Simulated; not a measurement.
# I2Ir2O6, a composed functional: a self-consistent calculation at fixed positions

Program: an electronic-structure code (development build), plane waves with its own PAW datasets. The cell is a known structure type with other elements put in, at an estimated volume. It was generated, and needn't be a real material.

## Input

Lengths are in Å, energies in eV and positions fractional. Keys for the starting density, mixing and convergence are left out.

```yaml
crystal:
  lattice:
    - [3.43696883, 0.0, 0.0]
    - [1.71848442, -5.41480767, 0.0]
    - [0.0, 0.0, -7.99862244]
  atoms:
    - { symbol: I, position: [0.25034, 0.49932, 0.75] }
    - { symbol: I, position: [0.74966, 0.50068, 0.25] }
    - { symbol: Ir, position: [0.0, 0.0, 0.0] }
    - { symbol: Ir, position: [0.0, 0.0, 0.5] }
    - { symbol: O, position: [0.92551, 0.14898, 0.75] }
    - { symbol: O, position: [0.07449, 0.85102, 0.25] }
    - { symbol: O, position: [0.62667, 0.74666, 0.94975] }
    - { symbol: O, position: [0.37333, 0.25334, 0.44975] }
    - { symbol: O, position: [0.37333, 0.25334, 0.05025] }
    - { symbol: O, position: [0.62667, 0.74666, 0.55025] }
kpoints:
  mp_grid: { grid: [6, 4, 3], shift: [0.0, 0.0, 0.0] }
magnetization:
  spin_polarized: false
scf:
  occupations: { method: fermi_dirac, width: 0.0289 }
  lower_state_search: "off"
hamiltonian:
  pseudopotentials: { kind: paw }
  xc: { exchange: { slater: 0.89, rpw86: 0.11 }, correlation: pbe }
basis:
  ecutwfc: 420
```

## Result

- Free energy: -41177.8793 eV per cell, -4117.7879 eV per atom (its zero depends on the PAW datasets)
- Energy extrapolated to zero smearing: -41177.8734 eV per cell
- Valence electrons: 104
- k-points at the start of the run: 28
- Spin: not polarised

Electrons near each atom are the smooth valence density's integral over a sphere (radii in Å: I 1.40, Ir 1.40, O 0.95). The spheres may overlap, only waves up to 11 Å⁻¹ are summed, and the values aren't ionic charges.

| Atom | Electrons |
|---|---|
| I 1 | 14.68 |
| I 2 | 14.68 |
| Ir 3 | 15.60 |
| Ir 4 | 15.60 |
| O 5 | 5.40 |
| O 6 | 5.40 |
| O 7 | 5.35 |
| O 8 | 5.35 |
| O 9 | 5.35 |
| O 10 | 5.35 |

Long-wave Fourier components of the smooth valence density, as its integral over the cell times exp(-iG·r), in electrons:

| h k l | d, Å | Re | Im |
|---|---|---|---|
| 0 1 0 | 5.415 | 6.12 | 0.00 |
| 0 1 1 | 4.484 | 1.96 | 0.00 |
| 0 1 -1 | 4.484 | -1.96 | 0.00 |
| 0 0 2 | 3.999 | 6.25 | 0.00 |
| 1 0 0 | 3.276 | 16.4 | 0.00 |
| 1 1 0 | 3.276 | 16.4 | 0.00 |
| 0 1 2 | 3.217 | 36.1 | 0.00 |
| 0 1 -2 | 3.217 | 36.1 | 0.00 |
| 1 0 1 | 3.031 | 12.2 | 0.00 |
| 1 0 -1 | 3.031 | -12.2 | 0.00 |
| 1 1 1 | 3.031 | -12.3 | 0.00 |
| 1 1 -1 | 3.031 | 12.3 | 0.00 |
| 0 2 0 | 2.707 | 17.3 | 0.00 |
| 0 2 1 | 2.564 | 7.28 | 0.00 |

This state isn't known to be the ground state.
